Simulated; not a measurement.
# O3CoLu, r2SCAN +U: a self-consistent calculation at fixed positions

Program: an electronic-structure code (development build), plane waves with its own PAW datasets. The cell is a known structure type with other elements put in, then strained and with its atoms displaced. It was generated, and needn't be a real material.

## Input

Lengths are in Å, energies in eV and positions fractional. Keys for the starting density, mixing and convergence are left out.

```yaml
crystal:
  lattice:
    - [3.776432, -0.0565, 0.053389]
    - [-0.0565, 3.536034, 0.01672]
    - [0.053389, 0.01672, 3.604516]
  atoms:
    - { symbol: O, position: [0.506072, 0.48766, 0.998012] }
    - { symbol: O, position: [0.022697, 0.500613, 0.49797] }
    - { symbol: O, position: [0.481288, 0.994337, 0.481486] }
    - { symbol: Co, position: [0.499968, 0.496104, 0.49808] }
    - { symbol: Lu, position: [0.001304, 0.999637, 0.001861] }
kpoints:
  mp_grid: { grid: [5, 5, 5], shift: [0.0, 0.5, 0.5] }
magnetization:
  spin_polarized: false
scf:
  occupations: { method: gaussian, width: 0.0138 }
  lower_state_search: "off"
hamiltonian:
  pseudopotentials: { kind: paw }
  xc: r2scan
  hubbard:
    projectors: all-electron-ortho-atomic
    sites: [{ species: Co, l: d, u_eff: 6.15 }]
basis:
  ecutwfc: 500
```

## Result

- Free energy: -21581.4218 eV per cell, -4316.2844 eV per atom (its zero depends on the PAW datasets)
- Energy extrapolated to zero smearing: -21581.4218 eV per cell
- Valence electrons: 60
- k-points at the start of the run: 63
- Spin: not polarised

Electrons near each atom are the smooth valence density's integral over a sphere (radii in Å: O 0.95, Co 1.39, Lu 1.40). The spheres may overlap, only waves up to 11 Å⁻¹ are summed, and the values aren't ionic charges.

| Atom | Electrons |
|---|---|
| O 1 | 5.87 |
| O 2 | 5.82 |
| O 3 | 5.91 |
| Co 4 | 19.04 |
| Lu 5 | 22.73 |

Eigenvalues of the Hubbard occupation matrices (for one spin):

- Co 4 3d: 0.28 0.32 0.99 0.99 1.00

Long-wave Fourier components of the smooth valence density, as its integral over the cell times exp(-iG·r), in electrons:

| h k l | d, Å | Re | Im |
|---|---|---|---|
| 1 0 0 | 3.774 | 0.39 | -1.29 |
| 0 0 1 | 3.603 | 0.43 | -0.97 |
| 0 1 0 | 3.535 | 0.42 | -0.48 |
| 1 0 1 | 2.645 | 23.2 | 1.44 |
| 1 -1 0 | 2.621 | 23.2 | -0.70 |
| 1 0 -1 | 2.569 | 22.9 | 0.77 |
| 1 1 0 | 2.541 | 22.8 | 0.31 |
| 0 1 1 | 2.536 | 22.7 | -0.68 |
| 0 1 -1 | 2.511 | 22.5 | 0.36 |
| 1 -1 1 | 2.132 | 13.3 | -0.28 |
| 1 -1 -1 | 2.107 | 13.1 | -0.67 |
| 1 1 1 | 2.103 | 13.0 | 0.01 |
| 1 1 -1 | 2.051 | 12.6 | -0.36 |
| 2 0 0 | 1.887 | 29.1 | -0.54 |

This state isn't known to be the ground state.
